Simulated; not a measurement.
# O4K2Ir2, PBE +U: a self-consistent calculation at fixed positions

Program: an electronic-structure code (development build), plane waves with its own PAW datasets. The cell is a known structure type with other elements put in, then strained and with its atoms displaced. It was generated, and needn't be a real material.

## Input

Lengths are in Å, energies in eV and positions fractional. Keys for the starting density, mixing and convergence are left out.

```yaml
crystal:
  lattice:
    - [3.965979, -0.011823, 0.018649]
    - [-0.011823, 4.013667, -0.043394]
    - [0.038697, -0.090044, 8.189526]
  atoms:
    - { symbol: O, position: [0.746007, 0.252107, 0.001037] }
    - { symbol: O, position: [0.241755, 0.754529, 0.005886] }
    - { symbol: K, position: [0.25088, 0.250905, 0.657332] }
    - { symbol: K, position: [0.746316, 0.758881, 0.338781] }
    - { symbol: Ir, position: [0.242022, 0.2424, 0.072938], spin: 1, spin_axis: [0.83501, 0.20556, 0.51039] }
    - { symbol: Ir, position: [0.76192, 0.761728, 0.91789], spin: 1, spin_axis: [0.83944, -0.33002, -0.43176] }
    - { symbol: O, position: [0.245392, 0.2438, 0.323072] }
    - { symbol: O, position: [0.758044, 0.758675, 0.683013] }
kpoints:
  mp_grid: { grid: [5, 5, 3], shift: [0.0, 0.0, 0.0] }
magnetization:
  noncollinear: true
  spin_orbit: false
scf:
  occupations: { method: fermi_dirac }
hamiltonian:
  pseudopotentials: { kind: paw }
  xc: pbe
  hubbard:
    sites: [{ species: Ir, l: d, u_eff: 2.65 }]
    projectors: all-electron-ortho-atomic
basis:
  ecutwfc: 420
```

## Result

- Free energy: -29205.2252 eV per cell, -3650.6531 eV per atom (its zero depends on the PAW datasets)
- Energy extrapolated to zero smearing: -29205.1585 eV per cell
- Valence electrons: 76
- k-points at the start of the run: 75
- Spin: spinor wavefunctions
- Total spin moment of the cell: about (0.4, -0.1, -0.1) μB

Electrons near each atom are the smooth valence density's integral over a sphere (radii in Å: O 0.95, K 1.40, Ir 1.40). The spheres may overlap, only waves up to 11 Å⁻¹ are summed, and the values aren't ionic charges. The spin moments are the program's own, under a smooth weight round each atom that overlaps its neighbours', so an atom can show some of a neighbour's spin and they needn't add up to the total.

| Atom | Electrons | Spin moment (x, y, z), μB |
|---|---|---|
| O 1 | 5.70 | 0.03, -0.01, -0.01 |
| O 2 | 5.70 | 0.03, -0.01, -0.01 |
| K 3 | 7.87 | 0.00, 0.00, 0.00 |
| K 4 | 7.87 | 0.00, 0.00, 0.00 |
| Ir 5 | 16.15 | 0.05, -0.01, -0.02 |
| Ir 6 | 16.20 | 0.18, -0.05, -0.06 |
| O 7 | 5.52 | 0.00, 0.00, 0.00 |
| O 8 | 5.59 | 0.03, -0.01, -0.01 |

Eigenvalues of the Hubbard occupation matrices (spin and orbital together):

- Ir 5 5d: 0.36 0.38 0.47 0.51 0.95 0.95 0.96 0.96 0.97 0.98
- Ir 6 5d: 0.38 0.43 0.46 0.57 0.91 0.92 0.93 0.94 0.97 0.97

Long-wave Fourier components of the smooth valence density, as its integral over the cell times exp(-iG·r), in electrons:

| h k l | d, Å | Re | Im |
|---|---|---|---|
| 0 0 1 | 8.188 | 25.3 | 0.49 |
| 0 0 2 | 4.094 | 12.0 | 0.53 |
| 0 1 0 | 4.013 | 2.37 | -0.06 |
| 1 0 0 | 3.966 | 1.90 | -0.03 |
| 0 1 -1 | 3.635 | 10.8 | 0.02 |
| 1 0 1 | 3.582 | -8.79 | 0.34 |
| 0 1 1 | 3.573 | -8.85 | -0.09 |
| 1 0 -1 | 3.556 | 11.3 | -0.39 |
| 0 1 -2 | 2.897 | 18.0 | -1.86 |
| 1 0 2 | 2.862 | -17.4 | -1.25 |
| 1 0 -2 | 2.835 | 18.3 | -1.44 |
| 0 1 2 | 2.835 | -16.9 | -0.91 |
| 1 -1 0 | 2.829 | 28.3 | -0.15 |
| 1 1 0 | 2.813 | -27.9 | 0.99 |

This state isn't known to be the ground state.
